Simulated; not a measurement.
# Ag6Se4Rb2, PBE with spin-orbit coupling: a self-consistent calculation at fixed positions

Program: an electronic-structure code (development build), plane waves with its own PAW datasets. The cell is strained, with displaced atoms. It was generated, and needn't be a real material.

## Input

Lengths are in Å, energies in eV and positions fractional. Keys for the starting density, mixing and convergence are left out.

```yaml
crystal:
  lattice:
    - [0.008115, 4.304545, 0.102451]
    - [8.348006, -2.136938, -0.099846]
    - [3.648013, -0.181543, -7.904022]
  atoms:
    - { symbol: Ag, position: [0.057321, 0.085134, 0.619454] }
    - { symbol: Ag, position: [0.936326, 0.886367, 0.406483] }
    - { symbol: Se, position: [0.531561, 0.062677, 0.730708] }
    - { symbol: Se, position: [0.457018, 0.962699, 0.208564] }
    - { symbol: Ag, position: [0.573311, 0.17515, 0.365075] }
    - { symbol: Ag, position: [0.404343, 0.801749, 0.664851] }
    - { symbol: Ag, position: [0.677373, 0.379228, 0.526123] }
    - { symbol: Ag, position: [0.346773, 0.654514, 0.419807] }
    - { symbol: Se, position: [0.184561, 0.377283, 0.330884] }
    - { symbol: Se, position: [0.787901, 0.610754, 0.707069] }
    - { symbol: Rb, position: [0.126491, 0.261167, 0.984279] }
    - { symbol: Rb, position: [0.860352, 0.733933, 0.037681] }
kpoints:
  mp_grid: { grid: [4, 3, 3], shift: [0.5, 0.5, 0.5] }
magnetization:
  noncollinear: true
  spin_orbit: true
scf:
  occupations: { method: cold, width: 0.0171 }
hamiltonian:
  pseudopotentials: { kind: paw_fr }
  xc: pbe
basis:
  ecutwfc: 420
```

## Result

- Free energy: -73973.1293 eV per cell, -6164.4274 eV per atom (its zero depends on the PAW datasets)
- Energy extrapolated to zero smearing: -73973.1293 eV per cell
- Valence electrons: 196
- k-points at the start of the run: 18
- Spin: spinor wavefunctions, with every site's spin moment under 0.01 μB

Electrons near each atom are the smooth valence density's integral over a sphere (radii in Å: Ag 1.40, Se 1.40, Rb 1.40). The spheres may overlap, only waves up to 11 Å⁻¹ are summed, and the values aren't ionic charges.

| Atom | Electrons |
|---|---|
| Ag 1 | 18.42 |
| Ag 2 | 18.14 |
| Se 3 | 15.49 |
| Se 4 | 15.14 |
| Ag 5 | 18.15 |
| Ag 6 | 18.21 |
| Ag 7 | 18.16 |
| Ag 8 | 18.11 |
| Se 9 | 15.09 |
| Se 10 | 15.02 |
| Rb 11 | 7.47 |
| Rb 12 | 7.47 |

Long-wave Fourier components of the smooth valence density, as its integral over the cell times exp(-iG·r), in electrons:

| h k l | d, Å | Re | Im |
|---|---|---|---|
| 0 0 1 | 7.876 | -75.6 | -0.76 |
| 0 1 0 | 7.561 | 24.3 | 2.88 |
| 0 1 1 | 7.189 | -11.2 | 4.54 |
| 0 1 -1 | 4.570 | 10.7 | -0.52 |
| 0 1 2 | 4.325 | -11.8 | -21.4 |
| 0 2 1 | 4.168 | 27.8 | 0.90 |
| 1 0 0 | 4.163 | -22.5 | 0.03 |
| 1 -1 0 | 4.112 | -12.3 | -4.55 |
| 0 0 2 | 3.938 | -10.9 | 1.85 |
| 1 -1 -1 | 3.912 | -9.95 | -0.72 |
| 1 0 1 | 3.793 | -5.81 | -0.32 |
| 0 2 0 | 3.781 | -3.55 | -3.61 |
| 0 2 2 | 3.595 | -30.4 | 0.55 |
| 1 0 -1 | 3.577 | 23.9 | -3.81 |

This state isn't known to be the ground state.
